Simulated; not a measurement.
# YSe, r2SCAN: a self-consistent calculation at fixed positions

Program: an electronic-structure code (development build), plane waves with its own PAW datasets. The cell is a known structure type with other elements put in, at an estimated volume. It was generated, and needn't be a real material.

## Input

Lengths are in Å, energies in eV and positions fractional. Keys for the starting density, mixing and convergence are left out.

```yaml
crystal:
  lattice:
    - [0.0, 2.913118, 2.913118]
    - [2.913118, 0.0, 2.913118]
    - [2.913118, 2.913118, 0.0]
  atoms:
    - { symbol: "Y", position: [0.0, 0.0, 0.0] }
    - { symbol: Se, position: [0.5, 0.5, 0.5] }
kpoints:
  mp_grid: { grid: [5, 5, 5], shift: [0.0, 0.0, 0.0] }
magnetization:
  spin_polarized: false
scf:
  occupations: { method: fermi_dirac }
  lower_state_search: "off"
hamiltonian:
  pseudopotentials: { kind: paw }
  xc: r2scan
basis:
  ecutwfc: 500
```

## Result

- Free energy: -9341.9060 eV per cell, -4670.9530 eV per atom (its zero depends on the PAW datasets)
- Energy extrapolated to zero smearing: -9341.8869 eV per cell
- Valence electrons: 27
- k-points at the start of the run: 10
- Spin: not polarised

Electrons near each atom are the smooth valence density's integral over a sphere (radii in Å: Y 1.40, Se 1.40). The spheres may overlap, only waves up to 11 Å⁻¹ are summed, and the values aren't ionic charges.

| Atom | Electrons |
|---|---|
| Y 1 | 8.88 |
| Se 2 | 15.26 |

Long-wave Fourier components of the smooth valence density, as its integral over the cell times exp(-iG·r), in electrons:

| h k l | d, Å | Re | Im |
|---|---|---|---|
| 0 0 1 | 3.364 | -5.83 | 0.00 |
| 0 1 0 | 3.364 | -5.83 | 0.00 |
| 1 0 0 | 3.364 | -5.83 | 0.00 |
| 1 1 1 | 3.364 | -5.83 | 0.00 |
| 0 1 1 | 2.913 | 15.7 | 0.00 |
| 1 0 1 | 2.913 | 15.7 | 0.00 |
| 1 1 0 | 2.913 | 15.7 | 0.00 |
| 0 1 -1 | 2.060 | 11.0 | 0.00 |
| 1 0 -1 | 2.060 | 11.0 | 0.00 |
| 1 1 2 | 2.060 | 11.0 | 0.00 |
| 1 2 1 | 2.060 | 11.0 | 0.00 |
| 1 -1 0 | 2.060 | 11.0 | 0.00 |
| 2 1 1 | 2.060 | 11.0 | 0.00 |
| 0 1 2 | 1.757 | -4.60 | 0.00 |

This state isn't known to be the ground state.
